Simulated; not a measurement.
# NiAlCl5, LDA with spin-orbit coupling: a self-consistent calculation at fixed positions

Program: an electronic-structure code (development build), plane waves with its own PAW datasets. The cell is a known structure type with other elements put in, at an estimated volume. It was generated, and needn't be a real material.

## Input

Lengths are in Å, energies in eV and positions fractional. Keys for the starting density, mixing and convergence are left out.

```yaml
crystal:
  lattice:
    - [0.0, 0.0, 4.472207]
    - [4.669643, -3.899069, 2.236103]
    - [4.669643, 3.899069, -2.236103]
  atoms:
    - { symbol: Ni, position: [0.0, 0.0, 0.0], spin: 2, spin_axis: [0.72047, 0.60158, -0.345] }
    - { symbol: Al, position: [0.0, 0.5, 0.5] }
    - { symbol: Cl, position: [0.0, 0.742, 0.742] }
    - { symbol: Cl, position: [0.0, 0.258, 0.258] }
    - { symbol: Cl, position: [0.5, 0.5, 0.5] }
    - { symbol: Cl, position: [0.709, 0.791, 0.209] }
    - { symbol: Cl, position: [0.291, 0.209, 0.791] }
kpoints:
  mp_grid: { grid: [5, 3, 3], shift: [0.0, 0.0, 0.0] }
magnetization:
  noncollinear: true
  spin_orbit: true
scf:
  occupations: { method: fermi_dirac }
hamiltonian:
  pseudopotentials: { kind: paw_fr }
  xc: lda
basis:
  ecutwfc: 420
```

## Result

- Free energy: -11511.8924 eV per cell, -1644.5561 eV per atom (its zero depends on the PAW datasets)
- Energy extrapolated to zero smearing: -11511.8170 eV per cell
- Valence electrons: 56
- k-points at the start of the run: 23
- Spin: spinor wavefunctions
- Total spin moment of the cell: about (1.9, 0.1, -0.1) μB

Electrons near each atom are the smooth valence density's integral over a sphere (radii in Å: Ni 1.38, Al 1.40, Cl 1.28). The spheres may overlap, only waves up to 11 Å⁻¹ are summed, and the values aren't ionic charges. The spin moments are the program's own, under a smooth weight round each atom that overlaps its neighbours', so an atom can show some of a neighbour's spin and they needn't add up to the total.

| Atom | Electrons | Spin moment (x, y, z), μB |
|---|---|---|
| Ni 1 | 16.88 | 1.35, 0.08, -0.05 |
| Al 2 | 2.73 | 0.03, 0.00, 0.00 |
| Cl 3 | 6.22 | 0.09, 0.01, 0.00 |
| Cl 4 | 6.22 | 0.09, 0.01, 0.00 |
| Cl 5 | 6.32 | 0.05, 0.00, 0.00 |
| Cl 6 | 6.17 | 0.11, 0.01, 0.00 |
| Cl 7 | 6.17 | 0.11, 0.01, 0.00 |

Long-wave Fourier components of the smooth valence density, as its integral over the cell times exp(-iG·r), in electrons:

| h k l | d, Å | Re | Im |
|---|---|---|---|
| 0 1 0 | 5.986 | 11.1 | 0.00 |
| 0 0 1 | 5.986 | 11.1 | 0.00 |
| 0 1 1 | 4.670 | 21.9 | 0.00 |
| 1 0 -1 | 4.034 | 8.75 | 0.00 |
| 1 1 0 | 4.034 | 8.75 | 0.00 |
| 0 1 -1 | 3.899 | 21.5 | 0.00 |
| 1 0 0 | 3.880 | 18.0 | 0.00 |
| 1 1 -1 | 3.880 | 18.0 | 0.00 |
| 0 2 0 | 2.993 | 4.36 | 0.00 |
| 0 0 2 | 2.993 | 4.36 | 0.00 |
| 1 1 1 | 2.984 | 1.77 | 0.00 |
| 1 -1 -1 | 2.984 | 1.77 | 0.00 |
| 1 0 -2 | 2.984 | 1.77 | 0.00 |
| 1 2 0 | 2.984 | 1.77 | 0.00 |

This state isn't known to be the ground state.
